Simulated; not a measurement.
# I4LiCu, PBE: a self-consistent calculation at fixed positions

Program: an electronic-structure code (development build), plane waves with its own PAW datasets. The cell is a known structure type with other elements put in, at an estimated volume. It was generated, and needn't be a real material.

## Input

Lengths are in Å, energies in eV and positions fractional. Keys for the starting density, mixing and convergence are left out.

```yaml
crystal:
  lattice:
    - [0.0, 6.091057, 0.0]
    - [6.091057, 0.0, 0.0]
    - [3.045529, 3.045529, -5.718884]
  atoms:
    - { symbol: I, position: [0.63705, 0.62495, 0.24778] }
    - { symbol: I, position: [0.37505, 0.88483, 0.75222] }
    - { symbol: I, position: [0.11517, 0.12727, 0.24778] }
    - { symbol: I, position: [0.87273, 0.36295, 0.75222] }
    - { symbol: Li, position: [0.75, 0.25, 0.5] }
    - { symbol: Cu, position: [0.5, 0.5, 0.0] }
kpoints:
  mp_grid: { grid: [4, 4, 3], shift: [0.5, 0.5, 0.0] }
magnetization:
  spin_polarized: false
scf:
  occupations: { method: fermi_dirac, width: 0.0425 }
  lower_state_search: "off"
hamiltonian:
  pseudopotentials: { kind: paw }
  xc: pbe
basis:
  ecutwfc: 420
```

## Result

- Free energy: -36883.3039 eV per cell, -6147.2173 eV per atom (its zero depends on the PAW datasets)
- Energy extrapolated to zero smearing: -36883.2687 eV per cell
- Valence electrons: 90
- k-points at the start of the run: 24
- Spin: not polarised

Electrons near each atom are the smooth valence density's integral over a sphere (radii in Å: I 1.40, Li 1.40, Cu 1.40). The spheres may overlap, only waves up to 11 Å⁻¹ are summed, and the values aren't ionic charges.

| Atom | Electrons |
|---|---|
| I 1 | 15.05 |
| I 2 | 15.05 |
| I 3 | 15.05 |
| I 4 | 15.05 |
| Li 5 | 3.05 |
| Cu 6 | 18.36 |

Long-wave Fourier components of the smooth valence density, as its integral over the cell times exp(-iG·r), in electrons:

| h k l | d, Å | Re | Im |
|---|---|---|---|
| 0 0 1 | 5.719 | 15.7 | 0.00 |
| 0 1 0 | 5.376 | -16.0 | -3.91 |
| 0 1 1 | 5.376 | -16.0 | 3.91 |
| 1 0 0 | 5.376 | -16.0 | 3.91 |
| 1 0 1 | 5.376 | -16.0 | -3.91 |
| 1 -1 0 | 4.307 | 14.1 | 0.00 |
| 1 1 1 | 4.307 | 14.1 | 0.00 |
| 1 1 0 | 3.441 | 17.3 | -44.8 |
| 1 1 2 | 3.441 | 17.3 | 44.8 |
| 1 -1 1 | 3.441 | 17.3 | -44.9 |
| 1 -1 -1 | 3.441 | 17.3 | 44.9 |
| 0 1 2 | 3.232 | -15.8 | -0.73 |
| 0 1 -1 | 3.232 | -15.8 | 0.73 |
| 1 0 2 | 3.232 | -15.8 | 0.73 |

This state isn't known to be the ground state.
